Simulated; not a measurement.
# Na2N2O6, PBE: a self-consistent calculation at fixed positions

Program: an electronic-structure code (development build), plane waves with its own PAW datasets. The cell is strained, with displaced atoms. It was generated, and needn't be a real material.

## Input

Lengths are in Å, energies in eV and positions fractional. Keys for the starting density, mixing and convergence are left out.

```yaml
crystal:
  lattice:
    - [5.038684, 0.014676, 0.008014]
    - [-2.506632, 4.368782, -0.063314]
    - [-2.506243, 1.375635, 5.506816]
  atoms:
    - { symbol: Na, position: [0.016911, 0.012648, 0.999527] }
    - { symbol: Na, position: [0.499904, 0.495246, 0.501539] }
    - { symbol: "N", position: [0.238919, 0.748782, 0.752138] }
    - { symbol: "N", position: [0.733983, 0.235338, 0.246604] }
    - { symbol: O, position: [0.515134, 0.753382, 0.753791] }
    - { symbol: O, position: [0.252671, 0.995941, 0.750536] }
    - { symbol: O, position: [0.001163, 0.496827, 0.74803] }
    - { symbol: O, position: [0.503417, 0.251312, 0.254111] }
    - { symbol: O, position: [0.758943, 0.019388, 0.256722] }
    - { symbol: O, position: [0.983968, 0.490857, 0.241616] }
kpoints:
  mp_grid: { grid: [4, 4, 3], shift: [0.5, 0.0, 0.0] }
magnetization:
  spin_polarized: false
scf:
  occupations: { method: gaussian, width: 0.0322 }
  lower_state_search: "off"
hamiltonian:
  pseudopotentials: { kind: paw }
  xc: pbe
basis:
  ecutwfc: 420
```

## Result

- Free energy: -7139.0497 eV per cell, -713.9050 eV per atom (its zero depends on the PAW datasets)
- Energy extrapolated to zero smearing: -7139.0497 eV per cell
- Valence electrons: 64
- k-points at the start of the run: 24
- Spin: not polarised

Electrons near each atom are the smooth valence density's integral over a sphere (radii in Å: Na 1.40, N 1.02, O 0.95). The spheres may overlap, only waves up to 11 Å⁻¹ are summed, and the values aren't ionic charges.

| Atom | Electrons |
|---|---|
| Na 1 | 8.38 |
| Na 2 | 8.37 |
| N 3 | 6.58 |
| N 4 | 7.29 |
| O 5 | 5.77 |
| O 6 | 6.08 |
| O 7 | 6.00 |
| O 8 | 6.08 |
| O 9 | 6.30 |
| O 10 | 5.97 |

Long-wave Fourier components of the smooth valence density, as its integral over the cell times exp(-iG·r), in electrons:

| h k l | d, Å | Re | Im |
|---|---|---|---|
| 0 0 1 | 5.529 | 0.15 | 0.08 |
| 0 1 0 | 4.259 | 0.22 | -1.66 |
| 1 0 0 | 4.221 | 0.02 | 0.28 |
| 1 -1 -1 | 4.196 | 0.00 | -0.68 |
| 1 0 -1 | 3.889 | -2.31 | -1.05 |
| 1 -1 0 | 3.882 | -2.61 | -0.72 |
| 0 1 1 | 3.827 | -3.68 | -0.27 |
| 0 1 -1 | 3.051 | 28.6 | 0.03 |
| 1 0 1 | 2.994 | 28.2 | -0.71 |
| 1 -1 -2 | 2.979 | 28.3 | -0.59 |
| 0 0 2 | 2.764 | -17.8 | 0.12 |
| 1 -1 1 | 2.660 | -0.35 | 0.56 |
| 1 0 -2 | 2.658 | 0.00 | -0.78 |
| 0 1 2 | 2.609 | -0.43 | 1.09 |

This state isn't known to be the ground state.
